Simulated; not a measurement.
# Pd4Pb7Rb, revPBE: a self-consistent calculation at fixed positions

Program: an electronic-structure code (development build), plane waves with its own PAW datasets. The cell is a crystal's, with a point defect. It was generated, and needn't be a real material.

## Input

Lengths are in Å, energies in eV and positions fractional. Keys for the starting density, mixing and convergence are left out.

```yaml
crystal:
  lattice:
    - [-0.149409, 6.996009, 6.138336]
    - [3.469801, -3.416736, 2.885945]
    - [3.586443, 3.400352, -3.042211]
  atoms:
    - { symbol: Pd, position: [0.127453, 0.118699, 0.86945] }
    - { symbol: Pd, position: [0.63455, 0.605579, 0.411671] }
    - { symbol: Pd, position: [0.379158, 0.407041, 0.617379] }
    - { symbol: Pd, position: [0.878359, 0.833897, 0.109272] }
    - { symbol: Pb, position: [0.331856, 0.806837, 0.509014] }
    - { symbol: Pb, position: [0.840459, 0.326928, 0.992969] }
    - { symbol: Pb, position: [0.077173, 0.24614, 0.430121] }
    - { symbol: Pb, position: [0.57858, 0.77467, 0.882481] }
    - { symbol: Rb, position: [0.179905, 0.689904, 0.047992] }
    - { symbol: Pb, position: [0.670708, 0.174574, 0.502989] }
    - { symbol: Pb, position: [0.429961, 0.261843, 0.103903] }
    - { symbol: Pb, position: [0.931321, 0.751349, 0.584201] }
kpoints:
  mp_grid: { grid: [2, 4, 3], shift: [0.0, 0.0, 0.5] }
magnetization:
  spin_polarized: false
scf:
  occupations: { method: fermi_dirac, width: 0.0422 }
  lower_state_search: "off"
hamiltonian:
  pseudopotentials: { kind: paw }
  xc: revpbe
basis:
  ecutwfc: 420
```

## Result

- Free energy: -114606.5965 eV per cell, -9550.5497 eV per atom (its zero depends on the PAW datasets)
- Energy extrapolated to zero smearing: -114606.5754 eV per cell
- Valence electrons: 179
- k-points at the start of the run: 14
- Spin: not polarised

Electrons near each atom are the smooth valence density's integral over a sphere (radii in Å: Pd 1.40, Pb 1.40, Rb 1.40). The spheres may overlap, only waves up to 11 Å⁻¹ are summed, and the values aren't ionic charges.

| Atom | Electrons |
|---|---|
| Pd 1 | 17.20 |
| Pd 2 | 17.31 |
| Pd 3 | 17.31 |
| Pd 4 | 17.21 |
| Pb 5 | 12.07 |
| Pb 6 | 12.00 |
| Pb 7 | 12.01 |
| Pb 8 | 12.04 |
| Rb 9 | 7.61 |
| Pb 10 | 12.00 |
| Pb 11 | 12.00 |
| Pb 12 | 12.03 |

Long-wave Fourier components of the smooth valence density, as its integral over the cell times exp(-iG·r), in electrons:

| h k l | d, Å | Re | Im |
|---|---|---|---|
| 1 0 0 | 9.218 | -1.50 | 4.25 |
| 0 0 1 | 5.622 | -9.53 | 4.81 |
| 0 1 0 | 5.459 | -3.42 | 0.72 |
| 1 -1 0 | 4.942 | 39.9 | -2.76 |
| 1 0 1 | 4.924 | 34.8 | 1.11 |
| 1 0 -1 | 4.684 | 4.09 | 4.71 |
| 2 0 0 | 4.609 | 4.85 | 3.58 |
| 1 1 0 | 4.485 | 4.06 | -3.02 |
| 0 1 -1 | 4.474 | 12.4 | -6.25 |
| 1 -1 1 | 4.258 | -8.05 | -0.40 |
| 1 1 -1 | 3.827 | -14.6 | -2.06 |
| 2 -1 0 | 3.731 | 8.40 | -8.38 |
| 2 0 1 | 3.667 | 5.27 | 9.25 |
| 0 1 1 | 3.526 | 21.0 | 0.10 |

This state isn't known to be the ground state.
